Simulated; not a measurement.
# O4Cl2Cd2Bi2, a composed functional: a self-consistent calculation at fixed positions

Program: an electronic-structure code (development build), plane waves with its own PAW datasets. The cell is strained, with displaced atoms. It was generated, and needn't be a real material.

## Input

Lengths are in Å, energies in eV and positions fractional. Keys for the starting density, mixing and convergence are left out.

```yaml
crystal:
  lattice:
    - [7.546053, 0.216184, -0.134168]
    - [0.117944, 4.185828, -0.003522]
    - [-1.309378, -0.039556, 6.209844]
  atoms:
    - { symbol: O, position: [0.853452, 0.241171, 0.526902] }
    - { symbol: O, position: [0.147708, 0.747636, 0.506919] }
    - { symbol: O, position: [0.418387, 0.285547, 0.592316] }
    - { symbol: O, position: [0.60663, 0.780075, 0.431194] }
    - { symbol: Cl, position: [0.806088, 0.72268, 0.013759] }
    - { symbol: Cl, position: [0.151316, 0.250141, 0.955811] }
    - { symbol: Cd, position: [0.931248, 0.750429, 0.679833] }
    - { symbol: Cd, position: [0.086773, 0.288113, 0.324083] }
    - { symbol: Bi, position: [0.566527, 0.243542, 0.304431] }
    - { symbol: Bi, position: [0.416506, 0.737567, 0.659176] }
kpoints:
  mp_grid: { grid: [2, 3, 2], shift: [0, 0, 0] }
magnetization:
  spin_polarized: false
scf:
  occupations: { method: fermi_dirac }
hamiltonian:
  pseudopotentials: { kind: paw }
  xc: { preset: r2scan0, exx: 0.343 }
basis:
  ecutwfc: 500
```

## Result

The hybrid ran on the mesh above. Its free energy and density were then corrected to a 3×4×3 mesh, by adding the change that an r2SCAN run showed between the two meshes.

- Free energy: -45790.0889 eV per cell, -4579.0089 eV per atom (its zero depends on the PAW datasets)
- Valence electrons: 108
- k-points at the start of the run: 8
- Spin: not polarised

Electrons near each atom are the smooth valence density's integral over a sphere (radii in Å: O 0.95, Cl 1.28, Cd 1.40, Bi 1.40). The spheres may overlap, only waves up to 11 Å⁻¹ are summed, and the values aren't ionic charges.

| Atom | Electrons |
|---|---|
| O 1 | 5.61 |
| O 2 | 5.75 |
| O 3 | 5.81 |
| O 4 | 5.73 |
| Cl 5 | 6.25 |
| Cl 6 | 6.24 |
| Cd 7 | 18.61 |
| Cd 8 | 18.50 |
| Bi 9 | 12.63 |
| Bi 10 | 13.05 |

Long-wave Fourier components of the smooth valence density, as its integral over the cell times exp(-iG·r), in electrons:

| h k l | d, Å | Re | Im |
|---|---|---|---|
| 1 0 0 | 7.348 | 12.6 | -1.45 |
| 0 0 1 | 6.186 | -35.9 | 2.18 |
| 1 0 -1 | 5.358 | 3.18 | -0.51 |
| 1 0 1 | 4.284 | 0.08 | 5.02 |
| 0 1 0 | 4.181 | -4.90 | 0.45 |
| 1 1 0 | 3.723 | -13.4 | 4.01 |
| 2 0 0 | 3.674 | 23.8 | -2.57 |
| 1 -1 0 | 3.550 | 7.82 | 2.10 |
| 2 0 -1 | 3.523 | 21.8 | -2.35 |
| 0 1 -1 | 3.464 | 36.0 | -3.46 |
| 0 1 1 | 3.463 | -34.1 | -0.61 |
| 1 1 -1 | 3.363 | 2.85 | -8.55 |
| 1 -1 -1 | 3.233 | -4.56 | -5.53 |
| 1 0 -2 | 3.110 | -4.70 | -0.87 |

This state isn't known to be the ground state.
